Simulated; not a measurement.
# Ga3Nb, HSE06: a self-consistent calculation at fixed positions

Program: an electronic-structure code (development build), plane waves with its own PAW datasets. The cell matches entry 1522506 of the Crystallography Open Database, at 0.961 times its volume per atom.

## Input

Lengths are in Å, energies in eV and positions fractional. Keys for the starting density, mixing and convergence are left out.

```yaml
crystal:
  lattice:
    - [-1.8699564, 1.8699564, 4.31224773]
    - [1.8699564, -1.8699564, 4.31224773]
    - [1.8699564, 1.8699564, -4.31224773]
  atoms:
    - { symbol: Ga, position: [0.5, 0.5, 0.0] }
    - { symbol: Nb, position: [0.0, 0.0, 0.0], spin: 1.0 }
    - { symbol: Ga, position: [0.75, 0.25, 0.5] }
    - { symbol: Ga, position: [0.25, 0.75, 0.5] }
kpoints:
  mp_grid: { grid: [3, 3, 4], shift: [0, 0, 0] }
magnetization:
  spin_polarized: true
scf:
  occupations: { method: gaussian, width: 0.1256 }
hamiltonian:
  pseudopotentials: { kind: paw }
  xc: hse06
basis:
  ecutwfc: 420
```

## Result

The hybrid ran on the mesh above. Its free energy and density were then corrected to a 5×5×7 mesh, by adding the change that a PBE run showed between the two meshes.

- Free energy: -15906.1454 eV per cell, -3976.5364 eV per atom (its zero depends on the PAW datasets)
- Valence electrons: 52
- k-points at the start of the run: 14
- Spin: collinear
- Total spin moment of the cell: about 0.1 μB

Electrons near each atom are the smooth valence density's integral over a sphere (radii in Å: Ga 1.40, Nb 1.40). The spheres may overlap, only waves up to 11 Å⁻¹ are summed, and the values aren't ionic charges. The spin moments are the program's own, from other spheres that don't overlap.

| Atom | Electrons | Spin moment, μB |
|---|---|---|
| Ga 1 | 12.29 | 0.00 |
| Nb 2 | 11.43 | 0.04 |
| Ga 3 | 12.26 | 0.00 |
| Ga 4 | 12.26 | 0.00 |

Long-wave Fourier components of the smooth valence density, as its integral over the cell times exp(-iG·r), in electrons:

| h k l | d, Å | Re | Im |
|---|---|---|---|
| 1 1 -1 | 4.312 | -1.40 | 0.00 |
| 0 1 0 | 3.431 | -1.90 | 0.00 |
| 0 1 -1 | 3.431 | -1.90 | 0.00 |
| 1 0 0 | 3.431 | -1.90 | 0.00 |
| 1 0 -1 | 3.431 | -1.90 | 0.00 |
| 0 0 1 | 2.644 | -2.66 | 0.00 |
| 1 -1 0 | 2.644 | -2.65 | 0.00 |
| 1 2 -2 | 2.279 | -3.13 | 0.00 |
| 1 2 -1 | 2.279 | -3.13 | 0.00 |
| 2 1 -2 | 2.279 | -3.13 | 0.00 |
| 2 1 -1 | 2.279 | -3.13 | 0.00 |
| 0 2 -1 | 2.254 | 27.3 | 0.00 |
| 1 1 0 | 2.254 | 27.2 | 0.00 |
| 1 1 -2 | 2.254 | 27.3 | 0.00 |

This state isn't known to be the ground state.
